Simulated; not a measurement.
# As2B4, a composed functional: a self-consistent calculation at fixed positions

Program: an electronic-structure code (development build), plane waves with its own PAW datasets. The cell is a known structure type with other elements put in, then strained and with its atoms displaced. It was generated, and needn't be a real material.

## Input

Lengths are in Å, energies in eV and positions fractional. Keys for the starting density, mixing and convergence are left out.

```yaml
crystal:
  lattice:
    - [2.97147, -0.062132, -0.006505]
    - [-0.062132, 3.054784, 0.031474]
    - [-0.014719, 0.071221, 6.597152]
  atoms:
    - { symbol: As, position: [0.249974, 0.271831, 0.605961] }
    - { symbol: As, position: [0.746682, 0.731156, 0.384037] }
    - { symbol: B, position: [0.743905, 0.251763, 0.006112] }
    - { symbol: B, position: [0.245133, 0.758277, 0.003446] }
    - { symbol: B, position: [0.244097, 0.234016, 0.258648] }
    - { symbol: B, position: [0.729848, 0.736146, 0.753371] }
kpoints:
  mp_grid: { grid: [4, 4, 2], shift: [0, 0, 0] }
magnetization:
  spin_polarized: false
scf:
  occupations: { method: gaussian, width: 0.0806 }
hamiltonian:
  pseudopotentials: { kind: paw }
  xc: { preset: r2scan0, exx: 0.142 }
basis:
  ecutwfc: 500
```

## Result

The hybrid ran on the mesh above. Its free energy and density were then corrected to a 6×6×3 mesh, by adding the change that an r2SCAN run showed between the two meshes.

- Free energy: -10343.6795 eV per cell, -1723.9466 eV per atom (its zero depends on the PAW datasets)
- Valence electrons: 42
- k-points at the start of the run: 20
- Spin: not polarised

Electrons near each atom are the smooth valence density's integral over a sphere (radii in Å: As 1.40, B 1.15). The spheres may overlap, only waves up to 11 Å⁻¹ are summed, and the values aren't ionic charges.

| Atom | Electrons |
|---|---|
| As 1 | 14.56 |
| As 2 | 14.59 |
| B 3 | 2.55 |
| B 4 | 2.55 |
| B 5 | 2.79 |
| B 6 | 2.68 |

Long-wave Fourier components of the smooth valence density, as its integral over the cell times exp(-iG·r), in electrons:

| h k l | d, Å | Re | Im |
|---|---|---|---|
| 0 0 1 | 6.596 | -15.8 | -0.80 |
| 0 0 2 | 3.298 | 3.68 | 0.30 |
| 0 1 0 | 3.052 | -2.50 | 0.02 |
| 1 0 0 | 2.970 | -0.34 | -0.03 |
| 0 1 1 | 2.792 | 11.7 | 0.16 |
| 0 1 -1 | 2.748 | -7.85 | 0.72 |
| 1 0 -1 | 2.712 | -9.69 | 0.52 |
| 1 0 1 | 2.704 | 9.95 | 0.41 |
| 0 1 2 | 2.264 | -16.0 | -0.84 |
| 0 1 -2 | 2.217 | 15.0 | -1.08 |
| 1 0 -2 | 2.211 | 15.4 | -0.80 |
| 1 0 2 | 2.203 | -15.3 | -1.12 |
| 0 0 3 | 2.199 | 9.16 | 0.63 |
| 1 -1 0 | 2.174 | 15.4 | 0.21 |

This state isn't known to be the ground state.
